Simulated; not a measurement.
# Mg2Gd2, r2SCAN: a self-consistent calculation at fixed positions

Program: an electronic-structure code (development build), plane waves with its own PAW datasets. The cell matches entry 1522527 of the Crystallography Open Database, at 1.007 times its volume per atom.

## Input

Lengths are in Å, energies in eV and positions fractional. Keys for the starting density, mixing and convergence are left out.

```yaml
crystal:
  lattice:
    - [7.66590658, 0.0, 0.0]
    - [0.0, 3.83295329, 0.0]
    - [0.0, 0.0, 3.83295329]
  atoms:
    - { symbol: Mg, position: [0.25, 0.5, 0.5] }
    - { symbol: Mg, position: [0.75, 0.5, 0.5] }
    - { symbol: Gd, position: [0.0, 0.0, 0.0] }
    - { symbol: Gd, position: [0.5, 0.0, 0.0] }
kpoints:
  mp_grid: { grid: [3, 5, 5], shift: [0.0, 0.0, 0.0] }
magnetization:
  spin_polarized: true
scf:
  occupations: { method: fermi_dirac }
hamiltonian:
  pseudopotentials: { kind: paw }
  xc: r2scan
basis:
  ecutwfc: 500
```

## Result

- Free energy: -22545.7119 eV per cell, -5636.4280 eV per atom (its zero depends on the PAW datasets)
- Energy extrapolated to zero smearing: -22545.6699 eV per cell
- Valence electrons: 56
- k-points at the start of the run: 12
- Spin: collinear
- Total spin moment of the cell: about 15.8 μB

Electrons near each atom are the smooth valence density's integral over a sphere (radii in Å: Mg 1.40, Gd 1.40). The spheres may overlap, only waves up to 11 Å⁻¹ are summed, and the values aren't ionic charges. The spin moments are the program's own, from other spheres that don't overlap.

| Atom | Electrons | Spin moment, μB |
|---|---|---|
| Mg 1 | 8.95 | 0.03 |
| Mg 2 | 8.95 | 0.03 |
| Gd 3 | 15.63 | 7.42 |
| Gd 4 | 15.63 | 7.42 |

Long-wave Fourier components of the smooth valence density, as its integral over the cell times exp(-iG·r), in electrons:

| h k l | d, Å | Re | Im |
|---|---|---|---|
| 0 0 1 | 3.833 | 9.03 | 0.00 |
| 0 1 0 | 3.833 | 9.03 | 0.00 |
| 2 0 0 | 3.833 | 9.04 | 0.00 |
| 0 1 1 | 2.710 | 32.3 | 0.00 |
| 0 1 -1 | 2.710 | 32.3 | 0.00 |
| 2 0 1 | 2.710 | 32.3 | 0.00 |
| 2 0 -1 | 2.710 | 32.3 | 0.00 |
| 2 1 0 | 2.710 | 32.3 | 0.00 |
| 2 -1 0 | 2.710 | 32.3 | 0.00 |
| 2 1 1 | 2.213 | 3.00 | 0.00 |
| 2 1 -1 | 2.213 | 3.00 | 0.00 |
| 2 -1 1 | 2.213 | 3.00 | 0.00 |
| 2 -1 -1 | 2.213 | 3.00 | 0.00 |
| 0 0 2 | 1.917 | 23.6 | 0.00 |

This state isn't known to be the ground state.
